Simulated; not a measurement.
# Pt3SbTe4, PBE: a self-consistent calculation at fixed positions

Program: an electronic-structure code (development build), plane waves with its own PAW datasets. The cell is a known structure type with other elements put in, at an estimated volume. It was generated, and needn't be a real material.

## Input

Lengths are in Å, energies in eV and positions fractional. Keys for the starting density, mixing and convergence are left out.

```yaml
crystal:
  lattice:
    - [0.0, 6.050479, 0.0]
    - [6.050479, 0.0, 0.0]
    - [3.02524, 3.02524, -6.028141]
  atoms:
    - { symbol: Pt, position: [0.5, 0.5, 0.0] }
    - { symbol: Sb, position: [0.0, 0.0, 0.0] }
    - { symbol: Te, position: [0.61081, 0.61081, 0.26258] }
    - { symbol: Te, position: [0.38919, 0.87339, 0.73742] }
    - { symbol: Te, position: [0.12661, 0.12661, 0.26258] }
    - { symbol: Te, position: [0.87339, 0.38919, 0.73742] }
    - { symbol: Pt, position: [0.75, 0.25, 0.5] }
    - { symbol: Pt, position: [0.25, 0.75, 0.5] }
kpoints:
  mp_grid: { grid: [4, 4, 3], shift: [0.5, 0.5, 0.5] }
magnetization:
  spin_polarized: false
scf:
  occupations: { method: fermi_dirac }
  lower_state_search: "off"
hamiltonian:
  pseudopotentials: { kind: paw }
  xc: pbe
basis:
  ecutwfc: 420
```

## Result

- Free energy: -71973.2408 eV per cell, -8996.6551 eV per atom (its zero depends on the PAW datasets)
- Energy extrapolated to zero smearing: -71973.1712 eV per cell
- Valence electrons: 133
- k-points at the start of the run: 16
- Spin: not polarised

Electrons near each atom are the smooth valence density's integral over a sphere (radii in Å: Pt 1.40, Sb 1.40, Te 1.40). The spheres may overlap, only waves up to 11 Å⁻¹ are summed, and the values aren't ionic charges.

| Atom | Electrons |
|---|---|
| Pt 1 | 17.08 |
| Sb 2 | 13.23 |
| Te 3 | 14.25 |
| Te 4 | 14.25 |
| Te 5 | 14.25 |
| Te 6 | 14.25 |
| Pt 7 | 17.14 |
| Pt 8 | 17.14 |

Long-wave Fourier components of the smooth valence density, as its integral over the cell times exp(-iG·r), in electrons:

| h k l | d, Å | Re | Im |
|---|---|---|---|
| 0 0 1 | 6.028 | -7.32 | 0.00 |
| 0 1 1 | 5.408 | -4.78 | 0.00 |
| 1 0 1 | 5.408 | -4.78 | 0.00 |
| 0 1 0 | 5.408 | -4.78 | 0.00 |
| 1 0 0 | 5.408 | -4.78 | 0.00 |
| 1 1 1 | 4.278 | -2.71 | 0.00 |
| 1 -1 0 | 4.278 | -2.71 | 0.00 |
| 1 1 0 | 3.489 | 46.8 | -41.7 |
| 1 1 2 | 3.489 | 46.8 | 41.7 |
| 1 -1 1 | 3.489 | 46.8 | -41.7 |
| 1 -1 -1 | 3.489 | 46.8 | 41.7 |
| 0 1 2 | 3.348 | -0.79 | 0.00 |
| 1 0 2 | 3.348 | -0.79 | 0.00 |
| 0 1 -1 | 3.348 | -0.79 | 0.00 |

This state isn't known to be the ground state.
